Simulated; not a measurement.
# Th2S2O2, revPBE0: a self-consistent calculation at fixed positions

Program: an electronic-structure code (development build), plane waves with its own PAW datasets. The cell is a known structure type with other elements put in, at an estimated volume. It was generated, and needn't be a real material.

## Input

Lengths are in Å, energies in eV and positions fractional. Keys for the starting density, mixing and convergence are left out.

```yaml
crystal:
  lattice:
    - [3.941299, 0.0, 0.0]
    - [0.0, 3.941299, 0.0]
    - [0.0, 0.0, 7.047671]
  atoms:
    - { symbol: Th, position: [0.25, 0.25, 0.18946] }
    - { symbol: Th, position: [0.75, 0.75, 0.81054] }
    - { symbol: S, position: [0.25, 0.25, 0.6328] }
    - { symbol: S, position: [0.75, 0.75, 0.3672] }
    - { symbol: O, position: [0.75, 0.25, 0.0] }
    - { symbol: O, position: [0.25, 0.75, 0.0] }
kpoints:
  mp_grid: { grid: [3, 3, 2], shift: [0, 0, 0] }
magnetization:
  spin_polarized: false
scf:
  occupations: { method: gaussian, width: 0.0213 }
hamiltonian:
  pseudopotentials: { kind: paw }
  xc: revpbe0
basis:
  ecutwfc: 420
```

## Result

The hybrid ran on the mesh above. Its free energy and density were then corrected to a 5×5×3 mesh, by adding the change that a revPBE run showed between the two meshes.

- Free energy: -29443.9140 eV per cell, -4907.3190 eV per atom (its zero depends on the PAW datasets)
- Valence electrons: 48
- k-points at the start of the run: 6
- Spin: not polarised

Electrons near each atom are the smooth valence density's integral over a sphere (radii in Å: Th 1.40, S 1.32, O 0.95). The spheres may overlap, only waves up to 11 Å⁻¹ are summed, and the values aren't ionic charges.

| Atom | Electrons |
|---|---|
| Th 1 | 8.45 |
| Th 2 | 8.45 |
| S 3 | 5.40 |
| S 4 | 5.40 |
| O 5 | 5.81 |
| O 6 | 5.81 |

Long-wave Fourier components of the smooth valence density, as its integral over the cell times exp(-iG·r), in electrons:

| h k l | d, Å | Re | Im |
|---|---|---|---|
| 0 0 1 | 7.048 | 11.4 | 0.00 |
| 0 0 2 | 3.524 | 1.89 | 0.00 |
| 0 1 1 | 3.440 | -4.03 | 0.00 |
| 0 1 -1 | 3.440 | 4.03 | 0.00 |
| 1 0 1 | 3.440 | -4.03 | 0.00 |
| 1 0 -1 | 3.440 | 4.03 | 0.00 |
| 1 1 0 | 2.787 | -2.48 | 0.00 |
| 1 -1 0 | 2.787 | 2.48 | 0.00 |
| 0 1 2 | 2.627 | -7.98 | 0.00 |
| 0 1 -2 | 2.627 | 7.98 | 0.00 |
| 1 0 2 | 2.627 | -7.98 | 0.00 |
| 1 0 -2 | 2.627 | 7.98 | 0.00 |
| 1 1 1 | 2.592 | 8.79 | 0.00 |
| 1 1 -1 | 2.592 | 8.79 | 0.00 |

This state isn't known to be the ground state.
